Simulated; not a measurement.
# Si4N4O2, PBEsol: a self-consistent calculation at fixed positions

Program: an electronic-structure code (development build), plane waves with its own PAW datasets. The cell is a known structure type with other elements put in, at an estimated volume. It was generated, and needn't be a real material.

## Input

Lengths are in Å, energies in eV and positions fractional. Keys for the starting density, mixing and convergence are left out.

```yaml
crystal:
  lattice:
    - [4.476399, 2.761768, 0.0]
    - [4.476399, -2.761768, 0.0]
    - [0.0, 0.0, -4.903615]
  atoms:
    - { symbol: Si, position: [0.322, 0.028, 0.656] }
    - { symbol: Si, position: [0.678, 0.972, 0.156] }
    - { symbol: Si, position: [0.972, 0.678, 0.656] }
    - { symbol: Si, position: [0.028, 0.322, 0.156] }
    - { symbol: "N", position: [0.342, 0.068, 0.334] }
    - { symbol: "N", position: [0.658, 0.932, 0.834] }
    - { symbol: "N", position: [0.932, 0.658, 0.334] }
    - { symbol: "N", position: [0.068, 0.342, 0.834] }
    - { symbol: O, position: [0.256, 0.744, 0.77] }
    - { symbol: O, position: [0.744, 0.256, 0.27] }
kpoints:
  mp_grid: { grid: [4, 4, 4], shift: [0.5, 0.5, 0.0] }
magnetization:
  spin_polarized: false
scf:
  occupations: { method: fermi_dirac, width: 0.0418 }
  lower_state_search: "off"
hamiltonian:
  pseudopotentials: { kind: paw }
  xc: pbesol
basis:
  ecutwfc: 420
```

## Result

- Free energy: -5131.4658 eV per cell, -513.1466 eV per atom (its zero depends on the PAW datasets)
- Energy extrapolated to zero smearing: -5131.4658 eV per cell
- Valence electrons: 48
- k-points at the start of the run: 18
- Spin: not polarised

Electrons near each atom are the smooth valence density's integral over a sphere (radii in Å: Si 1.40, N 1.02, O 0.95). The spheres may overlap, only waves up to 11 Å⁻¹ are summed, and the values aren't ionic charges.

| Atom | Electrons |
|---|---|
| Si 1 | 5.51 |
| Si 2 | 5.51 |
| Si 3 | 5.51 |
| Si 4 | 5.51 |
| N 5 | 5.30 |
| N 6 | 5.30 |
| N 7 | 5.30 |
| N 8 | 5.30 |
| O 9 | 5.76 |
| O 10 | 5.76 |

Long-wave Fourier components of the smooth valence density, as its integral over the cell times exp(-iG·r), in electrons:

| h k l | d, Å | Re | Im |
|---|---|---|---|
| 0 1 0 | 4.701 | 5.03 | 0.00 |
| 1 0 0 | 4.701 | 5.03 | 0.00 |
| 1 1 0 | 4.476 | -8.53 | 0.00 |
| 0 1 1 | 3.393 | -8.15 | -1.44 |
| 0 1 -1 | 3.393 | 8.15 | -1.44 |
| 1 0 1 | 3.393 | 8.15 | 1.44 |
| 1 0 -1 | 3.393 | -8.15 | 1.44 |
| 1 -1 0 | 2.762 | -11.2 | 0.00 |
| 1 2 0 | 2.626 | -7.91 | 0.00 |
| 2 1 0 | 2.626 | -7.91 | 0.00 |
| 0 0 2 | 2.452 | -13.8 | 10.6 |
| 1 -1 1 | 2.406 | -8.93 | 6.82 |
| 1 -1 -1 | 2.406 | 8.93 | 6.82 |
| 0 2 0 | 2.350 | -5.81 | 0.00 |

This state isn't known to be the ground state.
